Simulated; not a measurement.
# Ag2Ge2Ca, PBE: a self-consistent calculation at fixed positions

Program: an electronic-structure code (development build), plane waves with its own PAW datasets. The cell matches entry 7209366 of the Crystallography Open Database, at 0.977 times its volume per atom.

## Input

Lengths are in Å, energies in eV and positions fractional. Keys for the starting density, mixing and convergence are left out.

```yaml
crystal:
  lattice:
    - [0.0, 4.296003, 0.0]
    - [4.296003, 0.0, 0.0]
    - [2.148001, 2.148001, -5.422091]
  atoms:
    - { symbol: Ag, position: [0.75, 0.25, 0.5] }
    - { symbol: Ag, position: [0.25, 0.75, 0.5] }
    - { symbol: Ge, position: [0.389, 0.389, 0.222] }
    - { symbol: Ge, position: [0.611, 0.611, 0.778] }
    - { symbol: Ca, position: [0.0, 0.0, 0.0] }
kpoints:
  mp_grid: { grid: [5, 5, 4], shift: [0.5, 0.5, 0.0] }
magnetization:
  spin_polarized: false
scf:
  occupations: { method: fermi_dirac }
  lower_state_search: "off"
hamiltonian:
  pseudopotentials: { kind: paw }
  xc: pbe
basis:
  ecutwfc: 420
```

## Result

- Free energy: -25589.4782 eV per cell, -5117.8956 eV per atom (its zero depends on the PAW datasets)
- Energy extrapolated to zero smearing: -25589.4521 eV per cell
- Valence electrons: 76
- k-points at the start of the run: 33
- Spin: not polarised

Electrons near each atom are the smooth valence density's integral over a sphere (radii in Å: Ag 1.40, Ge 1.40, Ca 1.40). The spheres may overlap, only waves up to 11 Å⁻¹ are summed, and the values aren't ionic charges.

| Atom | Electrons |
|---|---|
| Ag 1 | 18.21 |
| Ag 2 | 18.21 |
| Ge 3 | 13.08 |
| Ge 4 | 13.08 |
| Ca 5 | 8.44 |

Long-wave Fourier components of the smooth valence density, as its integral over the cell times exp(-iG·r), in electrons:

| h k l | d, Å | Re | Im |
|---|---|---|---|
| 0 0 1 | 5.422 | -20.9 | 0.00 |
| 0 1 0 | 3.994 | -10.2 | 0.00 |
| 0 1 1 | 3.994 | -10.2 | 0.00 |
| 1 0 0 | 3.994 | -10.2 | 0.00 |
| 1 0 1 | 3.994 | -10.2 | 0.00 |
| 1 1 1 | 3.038 | -0.40 | 0.00 |
| 1 -1 0 | 3.038 | -0.41 | 0.00 |
| 0 1 2 | 2.766 | 14.3 | 0.00 |
| 0 1 -1 | 2.766 | 14.3 | 0.00 |
| 1 0 2 | 2.766 | 14.3 | 0.00 |
| 1 0 -1 | 2.766 | 14.3 | 0.00 |
| 0 0 2 | 2.711 | 11.3 | 0.00 |
| 1 1 0 | 2.650 | 30.9 | 0.00 |
| 1 1 2 | 2.650 | 30.9 | 0.00 |

This state isn't known to be the ground state.
